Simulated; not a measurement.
# Ga4Se4, PBE: a self-consistent calculation at fixed positions

Program: an electronic-structure code (development build), plane waves with its own PAW datasets. The cell is strained, with displaced atoms. It was generated, and needn't be a real material.

## Input

Lengths are in Å, energies in eV and positions fractional. Keys for the starting density, mixing and convergence are left out.

```yaml
crystal:
  lattice:
    - [3.545343, -0.036394, -0.030934]
    - [-1.80419, 3.228045, -0.026592]
    - [-0.131599, -0.206606, 15.718174]
  atoms:
    - { symbol: Ga, position: [0.280867, 0.713483, 0.196464] }
    - { symbol: Ga, position: [0.636185, 0.303377, 0.668176] }
    - { symbol: Ga, position: [0.337697, 0.654181, 0.313276] }
    - { symbol: Ga, position: [0.647568, 0.320134, 0.82746] }
    - { symbol: Se, position: [0.342766, 0.719983, 0.607142] }
    - { symbol: Se, position: [0.634349, 0.366911, 0.102151] }
    - { symbol: Se, position: [0.288634, 0.595421, 0.90989] }
    - { symbol: Se, position: [0.672119, 0.305955, 0.396278] }
kpoints:
  mp_grid: { grid: [6, 6, 2], shift: [0.0, 0.5, 0.5] }
magnetization:
  spin_polarized: false
scf:
  occupations: { method: fermi_dirac }
  lower_state_search: "off"
hamiltonian:
  pseudopotentials: { kind: paw }
  xc: pbe
basis:
  ecutwfc: 420
```

## Result

- Free energy: -37008.7709 eV per cell, -4626.0964 eV per atom (its zero depends on the PAW datasets)
- Energy extrapolated to zero smearing: -37008.7694 eV per cell
- Valence electrons: 116
- k-points at the start of the run: 36
- Spin: not polarised

Electrons near each atom are the smooth valence density's integral over a sphere (radii in Å: Ga 1.40, Se 1.40). The spheres may overlap, only waves up to 11 Å⁻¹ are summed, and the values aren't ionic charges.

| Atom | Electrons |
|---|---|
| Ga 1 | 12.66 |
| Ga 2 | 12.55 |
| Ga 3 | 12.78 |
| Ga 4 | 12.19 |
| Se 5 | 15.37 |
| Se 6 | 14.98 |
| Se 7 | 15.11 |
| Se 8 | 15.08 |

Long-wave Fourier components of the smooth valence density, as its integral over the cell times exp(-iG·r), in electrons:

| h k l | d, Å | Re | Im |
|---|---|---|---|
| 0 0 1 | 15.712 | 0.07 | -2.14 |
| 0 0 2 | 7.856 | -13.1 | -0.18 |
| 0 0 3 | 5.237 | 5.54 | 8.88 |
| 0 0 4 | 3.928 | -47.1 | 3.08 |
| 0 1 0 | 3.208 | -37.7 | -1.95 |
| 0 1 -1 | 3.160 | -17.2 | -2.47 |
| 0 0 5 | 3.143 | 1.84 | -7.00 |
| 1 -1 0 | 3.130 | -42.0 | -5.07 |
| 0 1 1 | 3.127 | 0.92 | 0.01 |
| 1 0 0 | 3.076 | -39.6 | -4.56 |
| 1 -1 -1 | 3.071 | 3.31 | -3.11 |
| 1 -1 1 | 3.068 | 10.3 | 0.36 |
| 1 0 -1 | 3.035 | 8.30 | -1.17 |
| 1 0 1 | 3.003 | -3.41 | -4.54 |

This state isn't known to be the ground state.
